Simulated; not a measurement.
# Pt4Ge8, PBEsol: a self-consistent calculation at fixed positions

Program: an electronic-structure code (development build), plane waves with its own PAW datasets. The cell is a slab in vacuum. It was generated, and needn't be a real material.

## Input

Lengths are in Å, energies in eV and positions fractional. Keys for the starting density, mixing and convergence are left out.

```yaml
crystal:
  lattice:
    - [5.624187, 0.0, 0.0]
    - [0.19793, 5.640682, 0.0]
    - [0.0, 0.0, 21.0013868]
  atoms:
    - { symbol: Pt, position: [0.016386, 0.004811, 0.43662194] }
    - { symbol: Pt, position: [0.496909, 0.48619, 0.43374933] }
    - { symbol: Pt, position: [0.997759, 0.496407, 0.56654317] }
    - { symbol: Pt, position: [0.476879, 0.960082, 0.56718055] }
    - { symbol: Ge, position: [0.387403, 0.407656, 0.54022698] }
    - { symbol: Ge, position: [0.89756, 0.099022, 0.59093191] }
    - { symbol: Ge, position: [0.610584, 0.883915, 0.46687085] }
    - { symbol: Ge, position: [0.1092, 0.591205, 0.40473518] }
    - { symbol: Ge, position: [0.606512, 0.582189, 0.59526482] }
    - { symbol: Ge, position: [0.091577, 0.869529, 0.54262082] }
    - { symbol: Ge, position: [0.384887, 0.115962, 0.40524887] }
    - { symbol: Ge, position: [0.891347, 0.395773, 0.46545637] }
kpoints:
  mp_grid: { grid: [3, 3, 1], shift: [0.5, 0.5, 0.0] }
magnetization:
  spin_polarized: false
scf:
  occupations: { method: fermi_dirac }
  lower_state_search: "off"
hamiltonian:
  pseudopotentials: { kind: paw }
  xc: pbesol
efield:
  axis: 3
  dipole_correction: true
basis:
  ecutwfc: 420
```

## Result

- Free energy: -83554.5243 eV per cell, -6962.8770 eV per atom (its zero depends on the PAW datasets)
- Energy extrapolated to zero smearing: -83554.4170 eV per cell
- Valence electrons: 184
- k-points at the start of the run: 5
- Spin: not polarised

Electrons near each atom are the smooth valence density's integral over a sphere (radii in Å: Pt 1.40, Ge 1.40). The spheres may overlap, only waves up to 11 Å⁻¹ are summed, and the values aren't ionic charges.

| Atom | Electrons |
|---|---|
| Pt 1 | 17.38 |
| Pt 2 | 17.48 |
| Pt 3 | 17.61 |
| Pt 4 | 17.41 |
| Ge 5 | 13.87 |
| Ge 6 | 13.55 |
| Ge 7 | 13.56 |
| Ge 8 | 13.41 |
| Ge 9 | 13.79 |
| Ge 10 | 14.20 |
| Ge 11 | 13.49 |
| Ge 12 | 13.86 |

Long-wave Fourier components of the smooth valence density, as its integral over the cell times exp(-iG·r), in electrons:

| h k l | d, Å | Re | Im |
|---|---|---|---|
| 0 0 1 | 21.001 | -165 | 1.43 |
| 0 0 2 | 10.501 | 115 | -2.64 |
| 0 0 3 | 7.000 | -49.7 | 3.38 |
| 0 1 0 | 5.641 | -4.79 | 2.04 |
| 1 0 0 | 5.621 | 1.64 | -3.87 |
| 0 1 1 | 5.448 | 0.94 | -2.09 |
| 0 1 -1 | 5.448 | 7.20 | -2.07 |
| 1 0 1 | 5.430 | -11.8 | 3.37 |
| 1 0 -1 | 5.430 | 8.34 | 2.88 |
| 0 0 4 | 5.250 | -11.2 | -3.42 |
| 0 1 2 | 4.969 | 3.17 | 2.19 |
| 0 1 -2 | 4.969 | -7.69 | 2.15 |
| 1 0 2 | 4.955 | 16.1 | -1.77 |
| 1 0 -2 | 4.955 | -12.5 | -0.51 |

This state isn't known to be the ground state.
